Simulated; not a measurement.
# Ga8I4O4, r2SCAN: a self-consistent calculation at fixed positions

Program: an electronic-structure code (development build), plane waves with its own PAW datasets. The cell is a known structure type with other elements put in, at an estimated volume. It was generated, and needn't be a real material.

## Input

Lengths are in Å, energies in eV and positions fractional. Keys for the starting density, mixing and convergence are left out.

```yaml
crystal:
  lattice:
    - [0.0, 6.628078, 0.0]
    - [8.356544, -3.314039, 0.0]
    - [1.280394, 0.0, -6.232065]
  atoms:
    - { symbol: Ga, position: [0.76004, 0.85326, 0.77805] }
    - { symbol: Ga, position: [0.90678, 0.14674, 0.72195] }
    - { symbol: Ga, position: [0.23996, 0.14674, 0.22195] }
    - { symbol: Ga, position: [0.09322, 0.85326, 0.27805] }
    - { symbol: Ga, position: [0.34078, 0.4898, 0.78933] }
    - { symbol: Ga, position: [0.85098, 0.5102, 0.71067] }
    - { symbol: Ga, position: [0.65922, 0.5102, 0.21067] }
    - { symbol: Ga, position: [0.14902, 0.4898, 0.28933] }
    - { symbol: I, position: [0.4464, 0.22788, 0.67677] }
    - { symbol: I, position: [0.21852, 0.77212, 0.82323] }
    - { symbol: I, position: [0.5536, 0.77212, 0.32323] }
    - { symbol: I, position: [0.78148, 0.22788, 0.17677] }
    - { symbol: O, position: [0.6605, 0.6056, 0.8411] }
    - { symbol: O, position: [0.0549, 0.3944, 0.6589] }
    - { symbol: O, position: [0.3395, 0.3944, 0.1589] }
    - { symbol: O, position: [0.9451, 0.6056, 0.3411] }
kpoints:
  mp_grid: { grid: [3, 3, 3], shift: [0.0, 0.5, 0.5] }
magnetization:
  spin_polarized: false
scf:
  occupations: { method: cold, width: 0.0386 }
  lower_state_search: "off"
hamiltonian:
  pseudopotentials: { kind: paw }
  xc: r2scan
basis:
  ecutwfc: 500
```

## Result

- Free energy: -62704.4932 eV per cell, -3919.0308 eV per atom (its zero depends on the PAW datasets)
- Energy extrapolated to zero smearing: -62704.4934 eV per cell
- Valence electrons: 196
- k-points at the start of the run: 10
- Spin: not polarised

Electrons near each atom are the smooth valence density's integral over a sphere (radii in Å: Ga 1.40, I 1.40, O 0.95). The spheres may overlap, only waves up to 11 Å⁻¹ are summed, and the values aren't ionic charges.

| Atom | Electrons |
|---|---|
| Ga 1 | 11.89 |
| Ga 2 | 11.89 |
| Ga 3 | 11.89 |
| Ga 4 | 11.89 |
| Ga 5 | 11.93 |
| Ga 6 | 11.93 |
| Ga 7 | 11.93 |
| Ga 8 | 11.93 |
| I 9 | 15.06 |
| I 10 | 15.06 |
| I 11 | 15.06 |
| I 12 | 15.06 |
| O 13 | 5.66 |
| O 14 | 5.66 |
| O 15 | 5.66 |
| O 16 | 5.66 |

Long-wave Fourier components of the smooth valence density, as its integral over the cell times exp(-iG·r), in electrons:

| h k l | d, Å | Re | Im |
|---|---|---|---|
| 0 1 0 | 8.186 | -28.6 | 0.00 |
| 1 0 0 | 6.144 | 4.62 | 0.00 |
| 1 -1 0 | 6.144 | 4.62 | 0.00 |
| 1 0 1 | 4.550 | -9.57 | 0.00 |
| 1 -1 -1 | 4.550 | 9.57 | 0.00 |
| 1 0 -1 | 4.219 | 1.85 | 0.00 |
| 1 -1 1 | 4.219 | -1.85 | 0.00 |
| 1 1 0 | 4.213 | 3.63 | 0.00 |
| 1 -2 0 | 4.213 | 3.63 | 0.00 |
| 0 2 0 | 4.093 | -13.3 | 0.00 |
| 1 1 1 | 3.773 | 1.61 | 0.00 |
| 1 -2 -1 | 3.773 | -1.61 | 0.00 |
| 2 -1 0 | 3.314 | -31.9 | 0.00 |
| 1 1 -1 | 3.263 | 34.1 | 0.00 |

This state isn't known to be the ground state.
